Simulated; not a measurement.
# WBa2ZnO6, PBE: a self-consistent calculation at fixed positions

Program: an electronic-structure code (development build), plane waves with its own PAW datasets. The cell matches entry 1537302 of the Crystallography Open Database, at 0.974 times its volume per atom.

## Input

Lengths are in Å, energies in eV and positions fractional. Keys for the starting density, mixing and convergence are left out.

```yaml
crystal:
  lattice:
    - [0.0, 4.024121, 4.024121]
    - [4.024121, 0.0, 4.024121]
    - [4.024121, 4.024121, 0.0]
  atoms:
    - { symbol: W, position: [0.0, 0.0, 0.0] }
    - { symbol: Ba, position: [0.25, 0.25, 0.25] }
    - { symbol: Ba, position: [0.75, 0.75, 0.75] }
    - { symbol: Zn, position: [0.5, 0.5, 0.5] }
    - { symbol: O, position: [0.776, 0.224, 0.224] }
    - { symbol: O, position: [0.224, 0.776, 0.224] }
    - { symbol: O, position: [0.224, 0.776, 0.776] }
    - { symbol: O, position: [0.776, 0.224, 0.776] }
    - { symbol: O, position: [0.224, 0.224, 0.776] }
    - { symbol: O, position: [0.776, 0.776, 0.224] }
kpoints:
  mp_grid: { grid: [4, 4, 4], shift: [0.0, 0.0, 0.0] }
magnetization:
  spin_polarized: false
scf:
  occupations: { method: fermi_dirac }
  lower_state_search: "off"
hamiltonian:
  pseudopotentials: { kind: paw }
  xc: pbe
basis:
  ecutwfc: 420
```

## Result

- Free energy: -29014.9077 eV per cell, -2901.4908 eV per atom (its zero depends on the PAW datasets)
- Energy extrapolated to zero smearing: -29014.9077 eV per cell
- Valence electrons: 82
- k-points at the start of the run: 8
- Spin: not polarised

Electrons near each atom are the smooth valence density's integral over a sphere (radii in Å: W 1.40, Ba 1.40, Zn 1.40, O 0.95). The spheres may overlap, only waves up to 11 Å⁻¹ are summed, and the values aren't ionic charges.

| Atom | Electrons |
|---|---|
| W 1 | 15.05 |
| Ba 2 | 7.39 |
| Ba 3 | 7.39 |
| Zn 4 | 11.13 |
| O 5 | 5.84 |
| O 6 | 5.84 |
| O 7 | 5.84 |
| O 8 | 5.84 |
| O 9 | 5.84 |
| O 10 | 5.84 |

Long-wave Fourier components of the smooth valence density, as its integral over the cell times exp(-iG·r), in electrons:

| h k l | d, Å | Re | Im |
|---|---|---|---|
| 0 0 1 | 4.647 | 5.43 | 0.00 |
| 0 1 0 | 4.647 | 5.43 | 0.00 |
| 1 0 0 | 4.647 | 5.43 | 0.00 |
| 1 1 1 | 4.647 | 5.43 | 0.00 |
| 0 1 1 | 4.024 | 19.2 | 0.00 |
| 1 0 1 | 4.024 | 19.2 | 0.00 |
| 1 1 0 | 4.024 | 19.2 | 0.00 |
| 0 1 -1 | 2.845 | 13.2 | 0.00 |
| 1 0 -1 | 2.845 | 13.2 | 0.00 |
| 1 1 2 | 2.845 | 13.2 | 0.00 |
| 1 2 1 | 2.845 | 13.2 | 0.00 |
| 1 -1 0 | 2.845 | 13.2 | 0.00 |
| 2 1 1 | 2.845 | 13.2 | 0.00 |
| 0 1 2 | 2.427 | -3.09 | 0.00 |

This state isn't known to be the ground state.
